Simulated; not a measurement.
# Ca2C2O6, PBE: a self-consistent calculation at fixed positions

Program: an electronic-structure code (development build), plane waves with its own PAW datasets. The cell matches entry 9014744 of the Crystallography Open Database, at 0.979 times its volume per atom.

## Input

Lengths are in Å, energies in eV and positions fractional. Keys for the starting density, mixing and convergence are left out.

```yaml
crystal:
  lattice:
    - [4.941573, 0.0, 0.0]
    - [-2.470787, 4.27953, 0.0]
    - [-2.470787, 1.426507, 5.732922]
  atoms:
    - { symbol: Ca, position: [0.0, 0.0, 0.0] }
    - { symbol: Ca, position: [0.5, 0.5, 0.5] }
    - { symbol: C, position: [0.25, 0.75, 0.75] }
    - { symbol: C, position: [0.75, 0.25, 0.25] }
    - { symbol: O, position: [0.5019, 0.75, 0.75] }
    - { symbol: O, position: [0.25, 0.0019, 0.75] }
    - { symbol: O, position: [0.9981, 0.4981, 0.75] }
    - { symbol: O, position: [0.4981, 0.25, 0.25] }
    - { symbol: O, position: [0.75, 0.9981, 0.25] }
    - { symbol: O, position: [0.0019, 0.5019, 0.25] }
kpoints:
  mp_grid: { grid: [4, 4, 3], shift: [0.0, 0.0, 0.5] }
magnetization:
  spin_polarized: false
scf:
  occupations: { method: gaussian, width: 0.0281 }
  lower_state_search: "off"
hamiltonian:
  pseudopotentials: { kind: paw }
  xc: pbe
basis:
  ecutwfc: 420
```

## Result

- Free energy: -7547.6017 eV per cell, -754.7602 eV per atom (its zero depends on the PAW datasets)
- Energy extrapolated to zero smearing: -7547.6017 eV per cell
- Valence electrons: 64
- k-points at the start of the run: 17
- Spin: not polarised

Electrons near each atom are the smooth valence density's integral over a sphere (radii in Å: Ca 1.40, C 1.06, O 0.95). The spheres may overlap, only waves up to 11 Å⁻¹ are summed, and the values aren't ionic charges.

| Atom | Electrons |
|---|---|
| Ca 1 | 8.53 |
| Ca 2 | 8.53 |
| C 3 | 6.51 |
| C 4 | 6.51 |
| O 5 | 6.06 |
| O 6 | 6.06 |
| O 7 | 6.06 |
| O 8 | 6.06 |
| O 9 | 6.06 |
| O 10 | 6.06 |

Long-wave Fourier components of the smooth valence density, as its integral over the cell times exp(-iG·r), in electrons:

| h k l | d, Å | Re | Im |
|---|---|---|---|
| 0 1 1 | 3.831 | -1.50 | 0.00 |
| 1 -1 0 | 3.831 | -1.50 | 0.00 |
| 1 0 -1 | 3.831 | -1.50 | 0.00 |
| 0 1 -1 | 3.033 | 24.2 | 0.00 |
| 1 -1 -2 | 3.033 | 24.2 | 0.00 |
| 1 0 1 | 3.033 | 24.2 | 0.00 |
| 0 0 2 | 2.866 | -19.5 | 0.00 |
| 1 1 0 | 2.471 | 4.49 | 0.00 |
| 1 -2 -1 | 2.471 | 4.49 | 0.00 |
| 2 -1 -1 | 2.471 | 4.49 | 0.00 |
| 1 1 1 | 2.269 | 14.5 | 0.00 |
| 1 1 -1 | 2.269 | -14.5 | 0.00 |
| 1 -2 0 | 2.269 | 14.5 | 0.00 |
| 1 -2 -2 | 2.269 | -14.5 | 0.00 |

This state isn't known to be the ground state.
